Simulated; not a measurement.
# Nb2Rh2, PBEsol: a self-consistent calculation at fixed positions

Program: an electronic-structure code (development build), plane waves with its own PAW datasets. The cell matches entry 1522782 of the Crystallography Open Database, at 0.989 times its volume per atom.

## Input

Lengths are in Å, energies in eV and positions fractional. Keys for the starting density, mixing and convergence are left out.

```yaml
crystal:
  lattice:
    - [4.49319213, 0.0, 0.0]
    - [0.0, 2.80251651, 0.0]
    - [0.0, 0.0, 4.79008154]
  atoms:
    - { symbol: Nb, position: [0.25, 0.0, 0.182], spin: 1, spin_axis: [0.31707, 0.53081, -0.78594] }
    - { symbol: Nb, position: [0.75, 0.0, 0.818], spin: 1, spin_axis: [-0.25826, -0.76047, 0.59581] }
    - { symbol: Rh, position: [0.25, 0.5, 0.672], spin: 1, spin_axis: [0.35439, 0.89413, 0.27374] }
    - { symbol: Rh, position: [0.75, 0.5, 0.328], spin: 1, spin_axis: [-0.83951, 0.44157, -0.3166] }
kpoints:
  mp_grid: { grid: [4, 6, 4], shift: [0.0, 0.0, 0.5] }
magnetization:
  noncollinear: true
  spin_orbit: false
scf:
  occupations: { method: fermi_dirac }
hamiltonian:
  pseudopotentials: { kind: paw }
  xc: pbesol
basis:
  ecutwfc: 420
```

## Result

- Free energy: -21669.9623 eV per cell, -5417.4906 eV per atom (its zero depends on the PAW datasets)
- Energy extrapolated to zero smearing: -21669.8782 eV per cell
- Valence electrons: 60
- k-points at the start of the run: 48
- Spin: spinor wavefunctions, with every site's spin moment under 0.01 μB

Electrons near each atom are the smooth valence density's integral over a sphere (radii in Å: Nb 1.40, Rh 1.40). The spheres may overlap, only waves up to 11 Å⁻¹ are summed, and the values aren't ionic charges.

| Atom | Electrons |
|---|---|
| Nb 1 | 11.60 |
| Nb 2 | 11.60 |
| Rh 3 | 16.57 |
| Rh 4 | 16.57 |

Long-wave Fourier components of the smooth valence density, as its integral over the cell times exp(-iG·r), in electrons:

| h k l | d, Å | Re | Im |
|---|---|---|---|
| 0 0 1 | 4.790 | -5.02 | 0.00 |
| 1 0 1 | 3.277 | 6.67 | 0.00 |
| 1 0 -1 | 3.277 | -6.67 | 0.00 |
| 0 1 0 | 2.803 | -7.68 | 0.00 |
| 0 1 1 | 2.419 | 12.3 | 0.00 |
| 0 1 -1 | 2.419 | 12.3 | 0.00 |
| 0 0 2 | 2.395 | -16.2 | 0.00 |
| 2 0 0 | 2.247 | -24.7 | 0.00 |
| 1 1 1 | 2.130 | -20.3 | 0.00 |
| 1 1 -1 | 2.130 | 20.3 | 0.00 |
| 1 -1 1 | 2.130 | -20.3 | 0.00 |
| 1 -1 -1 | 2.130 | 20.3 | 0.00 |
| 1 0 2 | 2.114 | -18.1 | 0.00 |
| 1 0 -2 | 2.114 | 18.1 | 0.00 |

This state isn't known to be the ground state.
